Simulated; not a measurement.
# GaEu2Ir, PBE: a self-consistent calculation at fixed positions

Program: an electronic-structure code (development build), plane waves with its own PAW datasets. The cell is a known structure type with other elements put in, then strained and with its atoms displaced. It was generated, and needn't be a real material.

## Input

Lengths are in Å, energies in eV and positions fractional. Keys for the starting density, mixing and convergence are left out.

```yaml
crystal:
  lattice:
    - [0.036065, 3.589484, 3.616189]
    - [3.630425, 0.084767, 3.567487]
    - [3.64496, 3.555317, 0.070232]
  atoms:
    - { symbol: Ga, position: [0.037239, 0.954464, 0.005622] }
    - { symbol: Eu, position: [0.22352, 0.213568, 0.294235] }
    - { symbol: Eu, position: [0.719459, 0.762082, 0.73685] }
    - { symbol: Ir, position: [0.47709, 0.525387, 0.498723] }
kpoints:
  mp_grid: { grid: [4, 5, 5], shift: [0.5, 0.5, 0.0] }
magnetization:
  spin_polarized: false
scf:
  occupations: { method: fermi_dirac }
  lower_state_search: "off"
hamiltonian:
  pseudopotentials: { kind: paw }
  xc: pbe
basis:
  ecutwfc: 420
```

## Result

- Free energy: -33240.1549 eV per cell, -8310.0387 eV per atom (its zero depends on the PAW datasets)
- Energy extrapolated to zero smearing: -33239.4092 eV per cell
- Valence electrons: 64
- k-points at the start of the run: 50
- Spin: not polarised

Electrons near each atom are the smooth valence density's integral over a sphere (radii in Å: Ga 1.40, Eu 1.40, Ir 1.40). The spheres may overlap, only waves up to 11 Å⁻¹ are summed, and the values aren't ionic charges.

| Atom | Electrons |
|---|---|
| Ga 1 | 12.00 |
| Eu 2 | 14.85 |
| Eu 3 | 14.84 |
| Ir 4 | 15.82 |

Long-wave Fourier components of the smooth valence density, as its integral over the cell times exp(-iG·r), in electrons:

| h k l | d, Å | Re | Im |
|---|---|---|---|
| 1 1 1 | 4.194 | -1.27 | 0.45 |
| 1 0 0 | 4.139 | -2.70 | -4.34 |
| 0 0 1 | 4.084 | -6.52 | -0.05 |
| 0 1 0 | 4.062 | 1.23 | 5.26 |
| 0 1 1 | 3.619 | -1.06 | 1.18 |
| 1 1 0 | 3.555 | 0.34 | -5.25 |
| 1 0 1 | 3.528 | -0.55 | -2.64 |
| 2 1 1 | 2.547 | 31.5 | 4.71 |
| 1 1 2 | 2.544 | 32.3 | 0.81 |
| 1 2 1 | 2.543 | 31.7 | 4.82 |
| 1 0 -1 | 2.529 | 31.4 | 3.85 |
| 1 -1 0 | 2.509 | 30.4 | -0.01 |
| 0 1 -1 | 2.463 | 30.0 | 3.76 |
| 1 2 2 | 2.193 | -0.30 | 2.91 |

This state isn't known to be the ground state.
